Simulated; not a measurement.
# Nd7S16Cu8, PBEsol: a self-consistent calculation at fixed positions

Program: an electronic-structure code (development build), plane waves with its own PAW datasets. The cell is a crystal's, with a point defect. It was generated, and needn't be a real material.

## Input

Lengths are in Å, energies in eV and positions fractional. Keys for the starting density, mixing and convergence are left out.

```yaml
crystal:
  lattice:
    - [7.630866, -0.076573, -6.795547]
    - [-0.051121, 7.211819, 0.024338]
    - [5.666919, -0.016327, 6.895473]
  atoms:
    - { symbol: Nd, position: [0.806906, 0.045879, 0.006591] }
    - { symbol: Nd, position: [0.442994, 0.544816, 0.746665] }
    - { symbol: Nd, position: [0.955584, 0.557862, 0.242663] }
    - { symbol: Nd, position: [0.199605, 0.941591, 0.991791] }
    - { symbol: Nd, position: [0.694741, 0.96171, 0.497733] }
    - { symbol: Nd, position: [0.068469, 0.43869, 0.758722] }
    - { symbol: Nd, position: [0.544678, 0.460528, 0.265034] }
    - { symbol: S, position: [0.335567, 0.633654, 0.064013] }
    - { symbol: S, position: [0.844356, 0.616521, 0.555016] }
    - { symbol: S, position: [0.408619, 0.122746, 0.194468] }
    - { symbol: S, position: [0.902792, 0.132331, 0.691538] }
    - { symbol: S, position: [0.15814, 0.36417, 0.446029] }
    - { symbol: S, position: [0.66308, 0.374256, 0.928328] }
    - { symbol: S, position: [0.096347, 0.895603, 0.310907] }
    - { symbol: S, position: [0.59714, 0.86717, 0.81048] }
    - { symbol: Cu, position: [0.486682, 0.146437, 0.924499] }
    - { symbol: Cu, position: [0.981168, 0.142529, 0.410554] }
    - { symbol: Cu, position: [0.268033, 0.646163, 0.315934] }
    - { symbol: Cu, position: [0.766375, 0.674654, 0.81992] }
    - { symbol: Cu, position: [0.021636, 0.843208, 0.587361] }
    - { symbol: Cu, position: [0.513363, 0.827989, 0.064005] }
    - { symbol: Cu, position: [0.225563, 0.342341, 0.185797] }
    - { symbol: Cu, position: [0.740315, 0.323624, 0.657755] }
    - { symbol: S, position: [0.293584, 0.212085, 0.79306] }
    - { symbol: S, position: [0.789751, 0.202155, 0.260826] }
    - { symbol: S, position: [0.456042, 0.707881, 0.480132] }
    - { symbol: S, position: [0.962427, 0.719144, 0.944025] }
    - { symbol: S, position: [0.209796, 0.775404, 0.720675] }
    - { symbol: S, position: [0.710007, 0.759959, 0.203302] }
    - { symbol: S, position: [0.034685, 0.259293, 0.062305] }
    - { symbol: S, position: [0.533112, 0.256249, 0.546884] }
kpoints:
  mp_grid: { grid: [2, 3, 2], shift: [0.0, 0.0, 0.5] }
magnetization:
  spin_polarized: false
scf:
  occupations: { method: fermi_dirac }
  lower_state_search: "off"
hamiltonian:
  pseudopotentials: { kind: paw }
  xc: pbesol
total_charge: -1
basis:
  ecutwfc: 420
```

## Result

- Free energy: -117535.0311 eV per cell, -3791.4526 eV per atom (its zero depends on the PAW datasets)
- Energy extrapolated to zero smearing: -117532.8778 eV per cell
- Valence electrons: 347
- k-points at the start of the run: 6
- Spin: not polarised

Electrons near each atom are the smooth valence density's integral over a sphere (radii in Å: Nd 1.40, S 1.32, Cu 1.40). The spheres may overlap, only waves up to 11 Å⁻¹ are summed, and the values aren't ionic charges.

| Atom | Electrons |
|---|---|
| Nd 1 | 11.57 |
| Nd 2 | 11.50 |
| Nd 3 | 11.46 |
| Nd 4 | 11.52 |
| Nd 5 | 11.46 |
| Nd 6 | 11.48 |
| Nd 7 | 11.49 |
| S 8 | 5.41 |
| S 9 | 5.30 |
| S 10 | 5.24 |
| S 11 | 5.41 |
| S 12 | 5.26 |
| S 13 | 5.30 |
| S 14 | 5.28 |
| S 15 | 5.40 |
| Cu 16 | 18.51 |
| Cu 17 | 18.52 |
| Cu 18 | 18.49 |
| Cu 19 | 18.63 |
| Cu 20 | 18.44 |
| Cu 21 | 18.59 |
| Cu 22 | 18.56 |
| Cu 23 | 18.66 |
| S 24 | 5.33 |
| S 25 | 5.41 |
| S 26 | 5.34 |
| S 27 | 5.39 |
| S 28 | 5.36 |
| S 29 | 5.37 |
| S 30 | 5.40 |
| S 31 | 5.30 |

Long-wave Fourier components of the smooth valence density, as its integral over the cell times exp(-iG·r), in electrons:

| h k l | d, Å | Re | Im |
|---|---|---|---|
| 1 0 0 | 10.209 | 5.31 | 8.82 |
| 0 0 1 | 8.918 | 12.6 | 0.18 |
| 0 1 0 | 7.211 | -5.90 | 4.80 |
| 1 0 -1 | 6.853 | -0.74 | -9.02 |
| 1 0 1 | 6.588 | -85.7 | -14.3 |
| 1 -1 0 | 5.933 | 1.60 | 19.0 |
| 1 1 0 | 5.848 | 9.59 | 12.1 |
| 0 1 -1 | 5.619 | 15.3 | -0.89 |
| 0 1 1 | 5.596 | 7.89 | 8.21 |
| 2 0 0 | 5.105 | 7.15 | -6.71 |
| 1 -1 -1 | 4.985 | -49.4 | -3.54 |
| 1 1 -1 | 4.950 | -49.4 | -8.25 |
| 1 -1 1 | 4.896 | 39.7 | -9.86 |
| 1 1 1 | 4.833 | -50.1 | -13.2 |

This state isn't known to be the ground state.
